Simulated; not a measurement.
# K2Sb2O6, PBE0: a self-consistent calculation at fixed positions

Program: an electronic-structure code (development build), plane waves with its own PAW datasets. The cell is a known structure type with other elements put in, at an estimated volume. It was generated, and needn't be a real material.

## Input

Lengths are in Å, energies in eV and positions fractional. Keys for the starting density, mixing and convergence are left out.

```yaml
crystal:
  lattice:
    - [2.80703, 4.861919, 0.0]
    - [-2.80703, 4.861919, 0.0]
    - [0.0, -3.241276, 5.624302]
  atoms:
    - { symbol: K, position: [0.6391, 0.6391, 0.9173] }
    - { symbol: K, position: [0.3609, 0.3609, 0.0827] }
    - { symbol: Sb, position: [0.83904, 0.83904, 0.51712] }
    - { symbol: Sb, position: [0.16096, 0.16096, 0.48288] }
    - { symbol: O, position: [0.8099, 0.0413, 0.2914] }
    - { symbol: O, position: [0.4402, 0.8099, 0.2914] }
    - { symbol: O, position: [0.0413, 0.4402, 0.2914] }
    - { symbol: O, position: [0.1901, 0.9587, 0.7086] }
    - { symbol: O, position: [0.5598, 0.1901, 0.7086] }
    - { symbol: O, position: [0.9587, 0.5598, 0.7086] }
kpoints:
  mp_grid: { grid: [2, 2, 2], shift: [0, 0, 0] }
magnetization:
  spin_polarized: false
scf:
  occupations: { method: fermi_dirac }
hamiltonian:
  pseudopotentials: { kind: paw }
  xc: pbe0
basis:
  ecutwfc: 420
```

## Result

The hybrid ran on the mesh above. Its free energy and density were then corrected to a 4×4×3 mesh, by adding the change that a PBE run showed between the two meshes.

- Free energy: -19456.9023 eV per cell, -1945.6902 eV per atom (its zero depends on the PAW datasets)
- Valence electrons: 84
- k-points at the start of the run: 4
- Spin: not polarised

Electrons near each atom are the smooth valence density's integral over a sphere (radii in Å: K 1.40, Sb 1.40, O 0.95). The spheres may overlap, only waves up to 11 Å⁻¹ are summed, and the values aren't ionic charges.

| Atom | Electrons |
|---|---|
| K 1 | 7.96 |
| K 2 | 7.96 |
| Sb 3 | 13.26 |
| Sb 4 | 13.26 |
| O 5 | 5.67 |
| O 6 | 5.67 |
| O 7 | 5.67 |
| O 8 | 5.67 |
| O 9 | 5.67 |
| O 10 | 5.67 |

Long-wave Fourier components of the smooth valence density, as its integral over the cell times exp(-iG·r), in electrons:

| h k l | d, Å | Re | Im |
|---|---|---|---|
| 0 0 1 | 5.624 | -20.2 | 0.00 |
| 1 0 0 | 4.672 | 7.62 | 0.00 |
| 0 1 0 | 4.672 | 7.62 | 0.00 |
| 1 1 -1 | 4.672 | 7.62 | 0.00 |
| 1 0 -1 | 4.213 | -15.9 | 0.00 |
| 0 1 -1 | 4.213 | -15.9 | 0.00 |
| 1 1 0 | 4.213 | -15.9 | 0.00 |
| 1 0 1 | 3.186 | -19.4 | 0.00 |
| 1 1 -2 | 3.186 | -19.4 | 0.00 |
| 0 1 1 | 3.186 | -19.4 | 0.00 |
| 0 0 2 | 2.812 | -1.40 | 0.00 |
| 1 -1 0 | 2.807 | 14.1 | 0.00 |
| 1 2 -1 | 2.807 | 14.1 | 0.00 |
| 2 1 -1 | 2.807 | 14.1 | 0.00 |

This state isn't known to be the ground state.
